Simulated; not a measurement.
# Sm4Pt6Si4, BLYP: a self-consistent calculation at fixed positions

Program: an electronic-structure code (development build), plane waves with its own PAW datasets. The cell is a known structure type with other elements put in, at an estimated volume. It was generated, and needn't be a real material.

## Input

Lengths are in Å, energies in eV and positions fractional. Keys for the starting density, mixing and convergence are left out.

```yaml
crystal:
  lattice:
    - [6.751394, 0.0, 0.0]
    - [0.0, 9.230741, 0.0]
    - [0.0, 0.0, 4.288105]
  atoms:
    - { symbol: Sm, position: [0.391, 0.16984, 0.0] }
    - { symbol: Sm, position: [0.609, 0.83016, 0.0] }
    - { symbol: Sm, position: [0.891, 0.33016, 0.0] }
    - { symbol: Sm, position: [0.109, 0.66984, 0.0] }
    - { symbol: Pt, position: [0.19141, 0.41333, 0.5] }
    - { symbol: Pt, position: [0.80859, 0.58667, 0.5] }
    - { symbol: Pt, position: [0.69141, 0.08667, 0.5] }
    - { symbol: Pt, position: [0.30859, 0.91333, 0.5] }
    - { symbol: Pt, position: [0.0, 0.0, 0.0] }
    - { symbol: Pt, position: [0.5, 0.5, 0.0] }
    - { symbol: Si, position: [0.0753, 0.1501, 0.5] }
    - { symbol: Si, position: [0.9247, 0.8499, 0.5] }
    - { symbol: Si, position: [0.5753, 0.3499, 0.5] }
    - { symbol: Si, position: [0.4247, 0.6501, 0.5] }
kpoints:
  mp_grid: { grid: [3, 2, 4], shift: [0.5, 0.5, 0.5] }
magnetization:
  spin_polarized: false
scf:
  occupations: { method: fermi_dirac }
  lower_state_search: "off"
hamiltonian:
  pseudopotentials: { kind: paw }
  xc: blyp
basis:
  ecutwfc: 420
```

## Result

- Free energy: -110909.6501 eV per cell, -7922.1179 eV per atom (its zero depends on the PAW datasets)
- Energy extrapolated to zero smearing: -110908.8402 eV per cell
- Valence electrons: 188
- k-points at the start of the run: 4
- Spin: not polarised

Electrons near each atom are the smooth valence density's integral over a sphere (radii in Å: Sm 1.40, Pt 1.40, Si 1.40). The spheres may overlap, only waves up to 11 Å⁻¹ are summed, and the values aren't ionic charges.

| Atom | Electrons |
|---|---|
| Sm 1 | 13.78 |
| Sm 2 | 13.78 |
| Sm 3 | 13.78 |
| Sm 4 | 13.78 |
| Pt 5 | 17.01 |
| Pt 6 | 17.01 |
| Pt 7 | 17.01 |
| Pt 8 | 17.01 |
| Pt 9 | 17.08 |
| Pt 10 | 17.08 |
| Si 11 | 3.53 |
| Si 12 | 3.53 |
| Si 13 | 3.53 |
| Si 14 | 3.53 |

Long-wave Fourier components of the smooth valence density, as its integral over the cell times exp(-iG·r), in electrons:

| h k l | d, Å | Re | Im |
|---|---|---|---|
| 1 1 0 | 5.449 | -1.78 | 0.00 |
| 1 -1 0 | 5.449 | -1.78 | 0.00 |
| 0 2 0 | 4.615 | 27.1 | 0.00 |
| 0 0 1 | 4.288 | 9.11 | 0.00 |
| 1 2 0 | 3.810 | 17.4 | 0.00 |
| 1 -2 0 | 3.810 | -17.4 | 0.00 |
| 2 0 0 | 3.376 | -0.43 | 0.00 |
| 1 1 1 | 3.370 | 21.6 | 0.00 |
| 1 1 -1 | 3.370 | 21.6 | 0.00 |
| 1 -1 1 | 3.370 | 21.6 | 0.00 |
| 1 -1 -1 | 3.370 | 21.6 | 0.00 |
| 2 1 0 | 3.170 | 12.0 | 0.00 |
| 2 -1 0 | 3.170 | -12.0 | 0.00 |
| 0 2 1 | 3.142 | -16.0 | 0.00 |

This state isn't known to be the ground state.
